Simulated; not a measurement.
# BCeRh3, r2SCAN: a self-consistent calculation at fixed positions

Program: an electronic-structure code (development build), plane waves with its own PAW datasets. The cell matches entry 1511033 of the Crystallography Open Database, at 1.047 times its volume per atom.

## Input

Lengths are in Å, energies in eV and positions fractional. Keys for the starting density, mixing and convergence are left out.

```yaml
crystal:
  lattice:
    - [4.27794533, 0.0, 0.0]
    - [0.0, 4.27794533, 0.0]
    - [0.0, 0.0, 4.27794533]
  atoms:
    - { symbol: B, position: [0.5, 0.5, 0.5] }
    - { symbol: Ce, position: [0.0, 0.0, 0.0], spin: 1.0 }
    - { symbol: Rh, position: [0.0, 0.5, 0.5], spin: 1.0 }
    - { symbol: Rh, position: [0.5, 0.0, 0.5], spin: 1.0 }
    - { symbol: Rh, position: [0.5, 0.5, 0.0], spin: 1.0 }
kpoints:
  mp_grid: { grid: [4, 4, 4], shift: [0.0, 0.0, 0.0] }
magnetization:
  spin_polarized: true
scf:
  occupations: { method: tetrahedron }
hamiltonian:
  pseudopotentials: { kind: paw }
  xc: r2scan
basis:
  ecutwfc: 500
```

## Result

- Free energy: -25995.9870 eV per cell, -5199.1974 eV per atom (its zero depends on the PAW datasets)
- Valence electrons: 66
- k-points at the start of the run: 36 (the crystal's symmetry wasn't imposed)
- Spin: collinear
- Total spin moment of the cell: about 0.2 μB

Electrons near each atom are the smooth valence density's integral over a sphere (radii in Å: B 1.15, Ce 1.40, Rh 1.40). The spheres may overlap, only waves up to 11 Å⁻¹ are summed, and the values aren't ionic charges. The spin moments are the program's own, from other spheres that don't overlap.

| Atom | Electrons | Spin moment, μB |
|---|---|---|
| B 1 | 3.20 | 0.01 |
| Ce 2 | 9.35 | 0.52 |
| Rh 3 | 16.42 | -0.12 |
| Rh 4 | 16.42 | -0.12 |
| Rh 5 | 16.42 | -0.09 |

Long-wave Fourier components of the smooth valence density, as its integral over the cell times exp(-iG·r), in electrons:

| h k l | d, Å | Re | Im |
|---|---|---|---|
| 0 0 1 | 4.278 | -8.23 | 0.00 |
| 0 1 0 | 4.278 | -8.24 | 0.00 |
| 1 0 0 | 4.278 | -8.24 | 0.00 |
| 0 1 1 | 3.025 | -4.92 | 0.00 |
| 0 1 -1 | 3.025 | -4.92 | 0.00 |
| 1 0 1 | 3.025 | -4.92 | 0.00 |
| 1 0 -1 | 3.025 | -4.92 | 0.00 |
| 1 1 0 | 3.025 | -4.92 | 0.00 |
| 1 -1 0 | 3.025 | -4.92 | 0.00 |
| 1 1 1 | 2.470 | 28.6 | 0.00 |
| 1 1 -1 | 2.470 | 28.6 | 0.00 |
| 1 -1 1 | 2.470 | 28.6 | 0.00 |
| 1 -1 -1 | 2.470 | 28.6 | 0.00 |
| 0 0 2 | 2.139 | 24.6 | 0.00 |

This state isn't known to be the ground state. An open f shell has many self-consistent states, and a run often ends in a higher one.
